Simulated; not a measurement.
# SmBAu3, PBE: a self-consistent calculation at fixed positions

Program: an electronic-structure code (development build), plane waves with its own PAW datasets. The cell is a known structure type with other elements put in, then strained and with its atoms displaced. It was generated, and needn't be a real material.

## Input

Lengths are in Å, energies in eV and positions fractional. Keys for the starting density, mixing and convergence are left out.

```yaml
crystal:
  lattice:
    - [4.267125, -0.000126, -0.003856]
    - [-0.000126, 4.268462, -0.001709]
    - [-0.003856, -0.001709, 4.271206]
  atoms:
    - { symbol: Sm, position: [0.989539, 0.006325, 0.000906] }
    - { symbol: B, position: [0.498624, 0.539891, 0.51462] }
    - { symbol: Au, position: [0.996943, 0.485868, 0.497128] }
    - { symbol: Au, position: [0.499249, 0.982941, 0.490872] }
    - { symbol: Au, position: [0.520586, 0.472837, 0.991499] }
kpoints:
  mp_grid: { grid: [4, 4, 4], shift: [0.0, 0.5, 0.0] }
magnetization:
  spin_polarized: false
scf:
  occupations: { method: fermi_dirac }
  lower_state_search: "off"
hamiltonian:
  pseudopotentials: { kind: paw }
  xc: pbe
basis:
  ecutwfc: 420
```

## Result

- Free energy: -47843.5109 eV per cell, -9568.7022 eV per atom (its zero depends on the PAW datasets)
- Energy extrapolated to zero smearing: -47843.1157 eV per cell
- Valence electrons: 76
- k-points at the start of the run: 32
- Spin: not polarised

Electrons near each atom are the smooth valence density's integral over a sphere (radii in Å: Sm 1.40, B 1.15, Au 1.40). The spheres may overlap, only waves up to 11 Å⁻¹ are summed, and the values aren't ionic charges.

| Atom | Electrons |
|---|---|
| Sm 1 | 13.88 |
| B 2 | 3.61 |
| Au 3 | 18.21 |
| Au 4 | 18.30 |
| Au 5 | 18.22 |

Long-wave Fourier components of the smooth valence density, as its integral over the cell times exp(-iG·r), in electrons:

| h k l | d, Å | Re | Im |
|---|---|---|---|
| 0 0 1 | 4.271 | -5.40 | -0.20 |
| 0 1 0 | 4.269 | -5.16 | -2.18 |
| 1 0 0 | 4.267 | -5.31 | 2.86 |
| 1 0 -1 | 3.022 | -1.50 | 2.32 |
| 0 1 -1 | 3.020 | -1.60 | -1.70 |
| 0 1 1 | 3.018 | -1.34 | -4.24 |
| 1 -1 0 | 3.018 | -2.18 | -0.11 |
| 1 1 0 | 3.018 | -1.56 | -2.26 |
| 1 0 1 | 3.016 | -1.66 | 1.60 |
| 1 1 -1 | 2.467 | 34.5 | 1.66 |
| 1 -1 -1 | 2.466 | 33.8 | -5.29 |
| 1 -1 1 | 2.464 | 34.2 | -2.76 |
| 1 1 1 | 2.462 | 34.3 | 4.23 |
| 0 0 2 | 2.136 | 29.6 | 1.83 |

This state isn't known to be the ground state.
